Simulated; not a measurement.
# Gd3Li3Pb3, r2SCAN: a self-consistent calculation at fixed positions

Program: an electronic-structure code (development build), plane waves with its own PAW datasets. The cell is a known structure type with other elements put in, then strained and with its atoms displaced. It was generated, and needn't be a real material.

## Input

Lengths are in Å, energies in eV and positions fractional. Keys for the starting density, mixing and convergence are left out.

```yaml
crystal:
  lattice:
    - [2.45051, 4.26531, -0.002176]
    - [-2.486006, 4.285804, -0.012567]
    - [0.023075, -0.018902, 10.95711]
  atoms:
    - { symbol: Gd, position: [0.012498, 0.976128, 0.341007] }
    - { symbol: Gd, position: [0.963466, 0.963366, 0.658489] }
    - { symbol: Gd, position: [0.975773, 0.995355, 0.026243] }
    - { symbol: Li, position: [0.393945, 0.30307, 0.178301] }
    - { symbol: Li, position: [0.24294, 0.343101, 0.800546] }
    - { symbol: Li, position: [0.772264, 0.579671, 0.508887] }
    - { symbol: Pb, position: [0.663914, 0.609036, 0.167589] }
    - { symbol: Pb, position: [0.607267, 0.71521, 0.827621] }
    - { symbol: Pb, position: [0.354031, 0.298516, 0.492261] }
kpoints:
  mp_grid: { grid: [4, 4, 2], shift: [0.0, 0.5, 0.0] }
magnetization:
  spin_polarized: false
scf:
  occupations: { method: methfessel_paxton, width: 0.0399 }
hamiltonian:
  pseudopotentials: { kind: paw }
  xc: r2scan
basis:
  ecutwfc: 500
```

## Result

- Free energy: -64397.1652 eV per cell, -7155.2406 eV per atom (its zero depends on the PAW datasets)
- Energy extrapolated to zero smearing: -64397.1655 eV per cell
- Valence electrons: 105
- k-points at the start of the run: 16
- Spin: not polarised

Electrons near each atom are the smooth valence density's integral over a sphere (radii in Å: Gd 1.40, Li 1.40, Pb 1.40). The spheres may overlap, only waves up to 11 Å⁻¹ are summed, and the values aren't ionic charges.

| Atom | Electrons |
|---|---|
| Gd 1 | 15.83 |
| Gd 2 | 15.83 |
| Gd 3 | 15.81 |
| Li 4 | 2.82 |
| Li 5 | 2.70 |
| Li 6 | 2.81 |
| Pb 7 | 12.25 |
| Pb 8 | 12.16 |
| Pb 9 | 12.26 |

Long-wave Fourier components of the smooth valence density, as its integral over the cell times exp(-iG·r), in electrons:

| h k l | d, Å | Re | Im |
|---|---|---|---|
| 0 0 1 | 10.957 | -2.89 | -2.98 |
| 0 0 2 | 5.479 | -0.13 | -4.84 |
| 0 1 0 | 4.290 | 22.5 | 9.13 |
| 1 1 0 | 4.275 | 22.6 | -0.04 |
| 1 0 0 | 4.260 | 18.8 | 9.56 |
| 0 1 -1 | 4.003 | 2.88 | 10.1 |
| 0 1 1 | 3.988 | -6.05 | 13.9 |
| 1 1 -1 | 3.988 | 5.63 | -8.47 |
| 1 1 1 | 3.978 | -0.43 | -21.8 |
| 1 0 1 | 3.973 | -3.06 | 9.32 |
| 1 0 -1 | 3.968 | -1.60 | 14.9 |
| 0 0 3 | 3.652 | 1.77 | -8.19 |
| 0 1 -2 | 3.387 | 3.88 | -13.8 |
| 1 1 -2 | 3.376 | -3.46 | 17.0 |

This state isn't known to be the ground state.
